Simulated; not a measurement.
# Bi2Te2S, a composed functional with spin-orbit coupling: a self-consistent calculation at fixed positions

Program: an electronic-structure code (development build), plane waves with its own PAW datasets. The cell matches entry 1011150 of the Crystallography Open Database, at 1.043 times its volume per atom.

## Input

Lengths are in Å, energies in eV and positions fractional. Keys for the starting density, mixing and convergence are left out.

```yaml
crystal:
  lattice:
    - [0.916482, -4.28047, 0.0]
    - [0.916482, -2.04212, -3.761942]
    - [9.537835, 4.28047, 0.0]
  atoms:
    - { symbol: Bi, position: [0.784, 0.608, 0.176] }
    - { symbol: Bi, position: [0.216, 0.392, 0.824] }
    - { symbol: Te, position: [0.576, 0.212, 0.364] }
    - { symbol: Te, position: [0.424, 0.788, 0.636] }
    - { symbol: S, position: [0.0, 0.0, 0.0] }
kpoints:
  mp_grid: { grid: [3, 3, 1], shift: [0, 0, 0] }
magnetization:
  noncollinear: true
  spin_orbit: true
scf:
  occupations: { method: gaussian, width: 0.02 }
hamiltonian:
  pseudopotentials: { kind: paw_fr }
  xc: { exchange: pbe, correlation: pbe, exx: { coeff: 0.17 } }
basis:
  ecutwfc: 420
```

## Result

The hybrid ran on the mesh above. Its free energy and density were then corrected to a 5×5×2 mesh, by adding the change that a PBE run showed between the two meshes.

- Free energy: -39704.4903 eV per cell, -7940.8981 eV per atom (its zero depends on the PAW datasets)
- Valence electrons: 68
- k-points at the start of the run: 4
- Spin: spinor wavefunctions, with every site's spin moment under 0.01 μB

Electrons near each atom are the smooth valence density's integral over a sphere (radii in Å: Bi 1.40, Te 1.40, S 1.32). The spheres may overlap, only waves up to 11 Å⁻¹ are summed, and the values aren't ionic charges.

| Atom | Electrons |
|---|---|
| Bi 1 | 12.62 |
| Bi 2 | 12.62 |
| Te 3 | 13.98 |
| Te 4 | 13.98 |
| S 5 | 5.15 |

Long-wave Fourier components of the smooth valence density, as its integral over the cell times exp(-iG·r), in electrons:

| h k l | d, Å | Re | Im |
|---|---|---|---|
| 0 0 1 | 10.144 | -1.74 | 0.00 |
| 0 0 2 | 5.072 | -12.8 | 0.00 |
| 1 0 -1 | 3.762 | -6.13 | 0.00 |
| 1 1 0 | 3.762 | -6.13 | 0.00 |
| 0 1 0 | 3.762 | -6.13 | 0.00 |
| 1 1 -1 | 3.679 | -11.9 | 0.00 |
| 0 1 1 | 3.679 | -11.9 | 0.00 |
| 1 0 0 | 3.679 | -11.9 | 0.00 |
| 0 1 -1 | 3.393 | -0.92 | 0.00 |
| 1 0 -2 | 3.393 | -0.92 | 0.00 |
| 1 1 1 | 3.393 | -0.92 | 0.00 |
| 0 0 3 | 3.381 | 3.19 | 0.00 |
| 0 1 2 | 3.218 | 37.7 | 0.00 |
| 1 1 -2 | 3.218 | 37.7 | 0.00 |

This state isn't known to be the ground state.
